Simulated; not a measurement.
# YGe2Al2, PBE with spin-orbit coupling: a self-consistent calculation at fixed positions

Program: an electronic-structure code (development build), plane waves with its own PAW datasets. The cell is strained, with displaced atoms. It was generated, and needn't be a real material.

## Input

Lengths are in Å, energies in eV and positions fractional. Keys for the starting density, mixing and convergence are left out.

```yaml
crystal:
  lattice:
    - [4.089635, 0.018101, -0.006658]
    - [-2.029142, 3.548699, -0.015399]
    - [-0.010606, -0.034451, 6.579692]
  atoms:
    - { symbol: "Y", position: [0.020039, 0.94291, 0.946129] }
    - { symbol: Ge, position: [0.298574, 0.679632, 0.273589] }
    - { symbol: Ge, position: [0.688518, 0.395303, 0.720612] }
    - { symbol: Al, position: [0.352582, 0.671583, 0.668908] }
    - { symbol: Al, position: [0.736137, 0.417652, 0.370304] }
kpoints:
  mp_grid: { grid: [5, 5, 3], shift: [0.5, 0.5, 0.5] }
magnetization:
  noncollinear: true
  spin_orbit: true
scf:
  occupations: { method: fermi_dirac }
hamiltonian:
  pseudopotentials: { kind: paw_fr }
  xc: pbe
basis:
  ecutwfc: 420
```

## Result

- Free energy: -13513.6120 eV per cell, -2702.7224 eV per atom (its zero depends on the PAW datasets)
- Energy extrapolated to zero smearing: -13513.5805 eV per cell
- Valence electrons: 45
- k-points at the start of the run: 38
- Spin: spinor wavefunctions, with every site's spin moment under 0.01 μB

Electrons near each atom are the smooth valence density's integral over a sphere (radii in Å: Y 1.40, Ge 1.40, Al 1.40). The spheres may overlap, only waves up to 11 Å⁻¹ are summed, and the values aren't ionic charges.

| Atom | Electrons |
|---|---|
| Y 1 | 9.05 |
| Ge 2 | 13.35 |
| Ge 3 | 13.74 |
| Al 4 | 2.54 |
| Al 5 | 2.53 |

Long-wave Fourier components of the smooth valence density, as its integral over the cell times exp(-iG·r), in electrons:

| h k l | d, Å | Re | Im |
|---|---|---|---|
| 0 0 1 | 6.579 | 1.85 | 3.26 |
| 1 0 0 | 3.559 | -1.58 | -0.94 |
| 0 1 0 | 3.558 | -8.36 | 5.73 |
| 1 -1 0 | 3.532 | -5.88 | -5.97 |
| 0 0 2 | 3.290 | -15.3 | 3.11 |
| 0 1 -1 | 3.143 | -6.09 | 3.33 |
| 1 0 -1 | 3.141 | 23.9 | -1.91 |
| 1 0 1 | 3.120 | -11.0 | -0.35 |
| 0 1 1 | 3.116 | 20.9 | -0.12 |
| 1 -1 1 | 3.115 | 22.5 | 4.67 |
| 1 -1 -1 | 3.109 | -9.74 | -7.73 |
| 0 1 -2 | 2.428 | 17.6 | -5.15 |
| 1 0 -2 | 2.425 | 3.07 | -2.92 |
| 1 -1 2 | 2.410 | 7.34 | 1.84 |

This state isn't known to be the ground state.
